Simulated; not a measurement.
# O4Pt2La2Na4, PBE: a self-consistent calculation at fixed positions

Program: an electronic-structure code (development build), plane waves with its own PAW datasets. The cell is a known structure type with other elements put in, then strained and with its atoms displaced. It was generated, and needn't be a real material.

## Input

Lengths are in Å, energies in eV and positions fractional. Keys for the starting density, mixing and convergence are left out.

```yaml
crystal:
  lattice:
    - [10.392662, -0.012301, -0.137859]
    - [-0.006563, 5.418, 0.046063]
    - [-0.053767, 0.033672, 3.960859]
  atoms:
    - { symbol: O, position: [0.135663, 0.75659, 0.98422] }
    - { symbol: O, position: [0.860306, 0.243751, 0.997304] }
    - { symbol: O, position: [0.645629, 0.746294, 0.510947] }
    - { symbol: O, position: [0.347168, 0.246914, 0.497493] }
    - { symbol: Pt, position: [0.004635, 0.988206, 0.032456] }
    - { symbol: Pt, position: [0.499508, 0.498814, 0.513335] }
    - { symbol: La, position: [0.997926, 0.501837, 0.489684] }
    - { symbol: La, position: [0.498858, 0.986861, 0.019601] }
    - { symbol: Na, position: [0.261649, 0.405568, 0.007666] }
    - { symbol: Na, position: [0.744149, 0.597517, 0.000564] }
    - { symbol: Na, position: [0.767083, 0.122591, 0.499553] }
    - { symbol: Na, position: [0.233552, 0.880721, 0.480717] }
kpoints:
  mp_grid: { grid: [2, 4, 5], shift: [0.0, 0.5, 0.5] }
magnetization:
  spin_polarized: false
scf:
  occupations: { method: cold, width: 0.0367 }
  lower_state_search: "off"
hamiltonian:
  pseudopotentials: { kind: paw }
  xc: pbe
basis:
  ecutwfc: 420
```

## Result

- Free energy: -45766.0869 eV per cell, -3813.8406 eV per atom (its zero depends on the PAW datasets)
- Energy extrapolated to zero smearing: -45766.0871 eV per cell
- Valence electrons: 118
- k-points at the start of the run: 20
- Spin: not polarised

Electrons near each atom are the smooth valence density's integral over a sphere (radii in Å: O 0.95, Pt 1.40, La 1.40, Na 1.40). The spheres may overlap, only waves up to 11 Å⁻¹ are summed, and the values aren't ionic charges.

| Atom | Electrons |
|---|---|
| O 1 | 5.70 |
| O 2 | 5.61 |
| O 3 | 5.59 |
| O 4 | 5.57 |
| Pt 5 | 17.27 |
| Pt 6 | 17.01 |
| La 7 | 8.16 |
| La 8 | 8.13 |
| Na 9 | 8.45 |
| Na 10 | 8.45 |
| Na 11 | 8.44 |
| Na 12 | 8.46 |

Long-wave Fourier components of the smooth valence density, as its integral over the cell times exp(-iG·r), in electrons:

| h k l | d, Å | Re | Im |
|---|---|---|---|
| 1 0 0 | 10.390 | 1.51 | -0.55 |
| 0 1 0 | 5.417 | -1.22 | 1.70 |
| 2 0 0 | 5.195 | 8.98 | 0.00 |
| 1 -1 0 | 4.808 | 16.3 | -1.46 |
| 1 1 0 | 4.800 | 19.0 | -0.02 |
| 0 0 1 | 3.959 | -0.27 | -3.14 |
| 2 -1 0 | 3.753 | -21.0 | -3.19 |
| 2 1 0 | 3.746 | 23.8 | 0.93 |
| 1 0 -1 | 3.733 | 26.0 | 3.08 |
| 1 0 1 | 3.667 | 23.3 | -3.39 |
| 3 0 0 | 3.463 | -1.23 | -0.86 |
| 0 1 1 | 3.223 | 10.3 | -2.42 |
| 2 0 -1 | 3.191 | 0.28 | 0.97 |
| 0 1 -1 | 3.171 | 10.2 | 5.25 |

This state isn't known to be the ground state.
